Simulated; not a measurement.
# LiP, a composed functional: a self-consistent calculation at fixed positions

Program: an electronic-structure code (development build), plane waves with its own PAW datasets. The cell is a known structure type with other elements put in, at an estimated volume. It was generated, and needn't be a real material.

## Input

Lengths are in Å, energies in eV and positions fractional. Keys for the starting density, mixing and convergence are left out.

```yaml
crystal:
  lattice:
    - [0.0, 2.425059, 2.425059]
    - [2.425059, 0.0, 2.425059]
    - [2.425059, 2.425059, 0.0]
  atoms:
    - { symbol: Li, position: [0.0, 0.0, 0.0] }
    - { symbol: P, position: [0.5, 0.5, 0.5] }
kpoints:
  mp_grid: { grid: [4, 4, 4], shift: [0, 0, 0] }
magnetization:
  spin_polarized: false
scf:
  occupations: { method: methfessel_paxton, width: 0.0346 }
hamiltonian:
  pseudopotentials: { kind: paw }
  xc:
    exchange: pbe
    correlation: pbe
    exx: { coeff: 0.327, omega: 0.292 }
basis:
  ecutwfc: 420
```

## Result

The hybrid ran on the mesh above. Its free energy and density were then corrected to a 6×6×6 mesh, by adding the change that a PBE run showed between the two meshes.

- Free energy: -960.2261 eV per cell, -480.1130 eV per atom (its zero depends on the PAW datasets)
- Valence electrons: 8
- k-points at the start of the run: 8
- Spin: not polarised

Electrons near each atom are the smooth valence density's integral over a sphere (radii in Å: Li 1.40, P 1.39). The spheres may overlap, only waves up to 11 Å⁻¹ are summed, and the values aren't ionic charges.

| Atom | Electrons |
|---|---|
| Li 1 | 3.33 |
| P 2 | 4.15 |

Long-wave Fourier components of the smooth valence density, as its integral over the cell times exp(-iG·r), in electrons:

| h k l | d, Å | Re | Im |
|---|---|---|---|
| 0 0 1 | 2.800 | 0.38 | 0.00 |
| 0 1 0 | 2.800 | 0.38 | 0.00 |
| 1 0 0 | 2.800 | 0.38 | 0.00 |
| 1 1 1 | 2.800 | 0.38 | 0.00 |
| 0 1 1 | 2.425 | 2.50 | 0.00 |
| 1 0 1 | 2.425 | 2.50 | 0.00 |
| 1 1 0 | 2.425 | 2.50 | 0.00 |
| 0 1 -1 | 1.715 | 1.34 | 0.00 |
| 1 0 -1 | 1.715 | 1.34 | 0.00 |
| 1 1 2 | 1.715 | 1.34 | 0.00 |
| 1 2 1 | 1.715 | 1.34 | 0.00 |
| 1 -1 0 | 1.715 | 1.34 | 0.00 |
| 2 1 1 | 1.715 | 1.34 | 0.00 |
| 0 1 2 | 1.462 | 1.38 | 0.00 |

This state isn't known to be the ground state.
